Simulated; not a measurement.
# Sb2Be2Na2, PBE: a self-consistent calculation at fixed positions

Program: an electronic-structure code (development build), plane waves with its own PAW datasets. The cell matches entry 7221254 of the Crystallography Open Database, at 0.986 times its volume per atom.

## Input

Lengths are in Å, energies in eV and positions fractional. Keys for the starting density, mixing and convergence are left out.

```yaml
crystal:
  lattice:
    - [4.12495, 0.0, 0.0]
    - [-2.062475, 3.572313, 0.0]
    - [0.0, 0.0, 9.277157]
  atoms:
    - { symbol: Sb, position: [0.3333, 0.6667, 0.25] }
    - { symbol: Sb, position: [0.6666, 0.3333, 0.75] }
    - { symbol: Be, position: [0.3333, 0.6667, 0.75] }
    - { symbol: Be, position: [0.6666, 0.3333, 0.25] }
    - { symbol: Na, position: [0.0, 0.0, 0.0] }
    - { symbol: Na, position: [0.0, 0.0, 0.5] }
kpoints:
  mp_grid: { grid: [5, 5, 2], shift: [0.0, 0.0, 0.5] }
magnetization:
  spin_polarized: false
scf:
  occupations: { method: fermi_dirac }
  lower_state_search: "off"
hamiltonian:
  pseudopotentials: { kind: paw }
  xc: pbe
basis:
  ecutwfc: 420
```

## Result

- Free energy: -16128.3767 eV per cell, -2688.0628 eV per atom (its zero depends on the PAW datasets)
- Energy extrapolated to zero smearing: -16128.3758 eV per cell
- Valence electrons: 52
- k-points at the start of the run: 9
- Spin: not polarised

Electrons near each atom are the smooth valence density's integral over a sphere (radii in Å: Sb 1.40, Be 1.31, Na 1.40). The spheres may overlap, only waves up to 11 Å⁻¹ are summed, and the values aren't ionic charges.

| Atom | Electrons |
|---|---|
| Sb 1 | 13.33 |
| Sb 2 | 13.33 |
| Be 3 | 1.89 |
| Be 4 | 1.89 |
| Na 5 | 8.23 |
| Na 6 | 8.23 |

Long-wave Fourier components of the smooth valence density, as its integral over the cell times exp(-iG·r), in electrons:

| h k l | d, Å | Re | Im |
|---|---|---|---|
| 0 0 2 | 4.639 | -10.7 | 0.00 |
| 0 1 0 | 3.572 | 3.15 | 0.00 |
| 1 0 0 | 3.572 | 3.14 | 0.00 |
| 1 -1 0 | 3.572 | 3.14 | 0.00 |
| 0 1 1 | 3.334 | 15.6 | 0.00 |
| 0 1 -1 | 3.334 | -15.6 | 0.00 |
| 1 0 1 | 3.334 | -15.6 | 0.00 |
| 1 0 -1 | 3.334 | 15.6 | 0.00 |
| 1 -1 1 | 3.334 | 15.6 | 0.00 |
| 1 -1 -1 | 3.334 | -15.6 | 0.00 |
| 0 1 2 | 2.830 | 21.9 | 0.00 |
| 0 1 -2 | 2.830 | 21.9 | 0.00 |
| 1 0 2 | 2.830 | 21.9 | 0.00 |
| 1 0 -2 | 2.830 | 21.9 | 0.00 |

This state isn't known to be the ground state.
